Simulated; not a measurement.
# Co2Nb2O8, r2SCAN: a self-consistent calculation at fixed positions

Program: an electronic-structure code (development build), plane waves with its own PAW datasets. The cell matches entry 2002264 of the Crystallography Open Database, at 0.986 times its volume per atom.

## Input

Lengths are in Å, energies in eV and positions fractional. Keys for the starting density, mixing and convergence are left out.

```yaml
crystal:
  lattice:
    - [0.0, 3.731569, 0.0]
    - [6.036304, -1.865785, 0.0]
    - [1.959875, 0.0, -6.17832]
  atoms:
    - { symbol: Co, position: [0.1947, 0.3894, 0.1998] }
    - { symbol: Co, position: [0.8053, 0.6106, 0.8002] }
    - { symbol: Nb, position: [0.1026, 0.2052, 0.7678] }
    - { symbol: Nb, position: [0.8974, 0.7948, 0.2322] }
    - { symbol: O, position: [0.263, 0.526, 0.857] }
    - { symbol: O, position: [0.737, 0.474, 0.143] }
    - { symbol: O, position: [0.36, 0.72, 0.202] }
    - { symbol: O, position: [0.64, 0.28, 0.798] }
    - { symbol: O, position: [0.059, 0.118, 0.133] }
    - { symbol: O, position: [0.941, 0.882, 0.867] }
    - { symbol: O, position: [0.137, 0.274, 0.488] }
    - { symbol: O, position: [0.863, 0.726, 0.512] }
kpoints:
  mp_grid: { grid: [5, 3, 3], shift: [0.0, 0.0, 0.0] }
magnetization:
  spin_polarized: false
scf:
  occupations: { method: fermi_dirac, width: 0.0498 }
  lower_state_search: "off"
hamiltonian:
  pseudopotentials: { kind: paw }
  xc: r2scan
basis:
  ecutwfc: 500
```

## Result

- Free energy: -23943.6165 eV per cell, -1995.3014 eV per atom (its zero depends on the PAW datasets)
- Energy extrapolated to zero smearing: -23943.6165 eV per cell
- Valence electrons: 108
- k-points at the start of the run: 23
- Spin: not polarised

Electrons near each atom are the smooth valence density's integral over a sphere (radii in Å: Co 1.39, Nb 1.40, O 0.95). The spheres may overlap, only waves up to 11 Å⁻¹ are summed, and the values aren't ionic charges.

| Atom | Electrons |
|---|---|
| Co 1 | 17.75 |
| Co 2 | 17.75 |
| Nb 3 | 12.54 |
| Nb 4 | 12.54 |
| O 5 | 5.71 |
| O 6 | 5.71 |
| O 7 | 5.87 |
| O 8 | 5.87 |
| O 9 | 5.85 |
| O 10 | 5.85 |
| O 11 | 5.89 |
| O 12 | 5.89 |

Long-wave Fourier components of the smooth valence density, as its integral over the cell times exp(-iG·r), in electrons:

| h k l | d, Å | Re | Im |
|---|---|---|---|
| 0 0 1 | 6.178 | 18.7 | 0.00 |
| 0 1 0 | 5.754 | -24.3 | 0.00 |
| 0 1 1 | 5.038 | -3.68 | 0.00 |
| 0 1 -1 | 3.691 | -7.27 | 0.00 |
| 1 0 0 | 3.550 | 29.9 | 0.00 |
| 1 -1 0 | 3.550 | 29.9 | 0.00 |
| 1 0 1 | 3.210 | -15.6 | 0.00 |
| 1 -1 -1 | 3.210 | -15.6 | 0.00 |
| 0 1 2 | 3.147 | 5.54 | 0.00 |
| 0 0 2 | 3.089 | -35.0 | 0.00 |
| 0 2 1 | 2.975 | 34.6 | 0.00 |
| 1 0 -1 | 2.961 | 18.1 | 0.00 |
| 1 -1 1 | 2.961 | 18.1 | 0.00 |
| 0 2 0 | 2.877 | -14.0 | 0.00 |

This state isn't known to be the ground state.
